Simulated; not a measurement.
# Cr2OK2Pb2, PBE: a self-consistent calculation at fixed positions

Program: an electronic-structure code (development build), plane waves with its own PAW datasets. The cell is a known structure type with other elements put in, at an estimated volume. It was generated, and needn't be a real material.

## Input

Lengths are in Å, energies in eV and positions fractional. Keys for the starting density, mixing and convergence are left out.

```yaml
crystal:
  lattice:
    - [2.81167746, 4.86996592, 0.0]
    - [-2.81167746, 4.86996592, 0.0]
    - [0.0, 0.0, 7.5810419]
  atoms:
    - { symbol: Cr, position: [0.0, 0.0, 0.28], spin: 3, spin_axis: [0.0, 0.0, 1.0] }
    - { symbol: Cr, position: [0.0, 0.0, 0.72], spin: -3, spin_axis: [0.0, 0.0, 1.0] }
    - { symbol: O, position: [0.0, 0.0, 0.5] }
    - { symbol: K, position: [0.3333, 0.3334, 0.5] }
    - { symbol: K, position: [0.6667, 0.6666, 0.5] }
    - { symbol: Pb, position: [0.3333, 0.3334, 0.0] }
    - { symbol: Pb, position: [0.6667, 0.6666, 0.0] }
kpoints:
  mp_grid: { grid: [4, 4, 3], shift: [0.0, 0.0, 0.0] }
magnetization:
  noncollinear: true
  spin_orbit: false
scf:
  occupations: { method: cold, width: 0.1863 }
hamiltonian:
  pseudopotentials: { kind: paw }
  xc: pbe
basis:
  ecutwfc: 420
```

## Result

- Free energy: -34207.3610 eV per cell, -4886.7659 eV per atom (its zero depends on the PAW datasets)
- Energy extrapolated to zero smearing: -34207.3653 eV per cell
- Valence electrons: 80
- k-points at the start of the run: 14
- Spin: spinor wavefunctions
- Total spin moment of the cell: about (0.0, 0.0, 0.0) μB

Electrons near each atom are the smooth valence density's integral over a sphere (radii in Å: Cr 1.40, O 0.95, K 1.40, Pb 1.40). The spheres may overlap, only waves up to 11 Å⁻¹ are summed, and the values aren't ionic charges. The spin moments are the program's own, under a smooth weight round each atom that overlaps its neighbours', so an atom can show some of a neighbour's spin and they needn't add up to the total.

| Atom | Electrons | Spin moment (x, y, z), μB |
|---|---|---|
| Cr 1 | 13.73 | 0.00, 0.00, -3.23 |
| Cr 2 | 13.73 | 0.00, 0.00, 3.23 |
| O 3 | 5.91 | 0.00, 0.00, 0.00 |
| K 4 | 7.85 | 0.00, 0.00, 0.00 |
| K 5 | 7.85 | 0.00, 0.00, 0.00 |
| Pb 6 | 11.93 | 0.00, 0.00, 0.00 |
| Pb 7 | 11.93 | 0.00, 0.00, 0.00 |

Long-wave Fourier components of the smooth valence density, as its integral over the cell times exp(-iG·r), in electrons:

| h k l | d, Å | Re | Im |
|---|---|---|---|
| 0 0 1 | 7.581 | -1.40 | 0.00 |
| 0 1 0 | 4.870 | 11.3 | 0.00 |
| 1 0 0 | 4.870 | 11.3 | 0.00 |
| 1 1 0 | 4.870 | 11.3 | 0.00 |
| 0 1 1 | 4.097 | -12.8 | 0.00 |
| 0 1 -1 | 4.097 | -12.8 | 0.00 |
| 1 0 1 | 4.097 | -12.8 | 0.00 |
| 1 0 -1 | 4.097 | -12.8 | 0.00 |
| 1 1 1 | 4.097 | -12.8 | 0.00 |
| 1 1 -1 | 4.097 | -12.8 | 0.00 |
| 0 0 2 | 3.791 | 15.3 | 0.00 |
| 0 1 2 | 2.991 | -25.3 | 0.00 |
| 0 1 -2 | 2.991 | -25.3 | 0.00 |
| 1 0 2 | 2.991 | -25.3 | 0.00 |

This state isn't known to be the ground state.
